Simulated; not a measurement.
# MgN2Be2, r2SCAN: a self-consistent calculation at fixed positions

Program: an electronic-structure code (development build), plane waves with its own PAW datasets. The cell is disordered. It was generated, and needn't be a real material.

## Input

Lengths are in Å, energies in eV and positions fractional. Keys for the starting density, mixing and convergence are left out.

```yaml
crystal:
  lattice:
    - [3.66381, -0.015878, -0.44067]
    - [0.124391, 3.60916, -0.369561]
    - [-0.56276, 0.15484, 3.316095]
  atoms:
    - { symbol: Mg, position: [0.497262, 0.84277, 0.451772] }
    - { symbol: "N", position: [0.085267, 0.866392, 0.818512] }
    - { symbol: "N", position: [0.750605, 0.332754, 0.806898] }
    - { symbol: Be, position: [0.30722, 0.32535, 0.004246] }
    - { symbol: Be, position: [0.004494, 0.447924, 0.418366] }
kpoints:
  mp_grid: { grid: [5, 5, 6], shift: [0.0, 0.5, 0.5] }
magnetization:
  spin_polarized: false
scf:
  occupations: { method: fermi_dirac }
  lower_state_search: "off"
hamiltonian:
  pseudopotentials: { kind: paw }
  xc: r2scan
basis:
  ecutwfc: 500
```

## Result

- Free energy: -2879.6504 eV per cell, -575.9301 eV per atom (its zero depends on the PAW datasets)
- Energy extrapolated to zero smearing: -2879.6184 eV per cell
- Valence electrons: 24
- k-points at the start of the run: 75
- Spin: not polarised

Electrons near each atom are the smooth valence density's integral over a sphere (radii in Å: Mg 1.40, N 1.02, Be 1.31). The spheres may overlap, only waves up to 11 Å⁻¹ are summed, and the values aren't ionic charges.

| Atom | Electrons |
|---|---|
| Mg 1 | 9.61 |
| N 2 | 4.81 |
| N 3 | 4.80 |
| Be 4 | 2.64 |
| Be 5 | 2.44 |

Long-wave Fourier components of the smooth valence density, as the integral over the cell of the density times exp(-iG·r), in electrons:

| h k l | d, Å | Re | Im |
|---|---|---|---|
| 0 1 0 | 3.622 | 3.70 | 4.96 |
| 1 0 0 | 3.537 | -3.83 | 0.80 |
| 0 0 1 | 3.225 | -4.16 | 4.18 |
| 1 0 -1 | 2.810 | 8.94 | -4.15 |
| 1 1 0 | 2.564 | 1.26 | -5.91 |
| 1 -1 0 | 2.499 | -5.57 | 1.24 |
| 0 1 -1 | 2.471 | -4.88 | -4.85 |
| 0 1 1 | 2.350 | -1.10 | -5.62 |
| 1 1 -1 | 2.293 | 6.05 | -0.26 |
| 1 -1 -1 | 2.154 | -1.82 | -5.65 |
| 1 0 1 | 2.106 | 5.15 | 3.73 |
| 1 -1 1 | 1.835 | 6.31 | -5.53 |
| 0 2 0 | 1.811 | -3.12 | 8.16 |
| 1 1 1 | 1.807 | 2.84 | 7.71 |

This state isn't known to be the ground state.
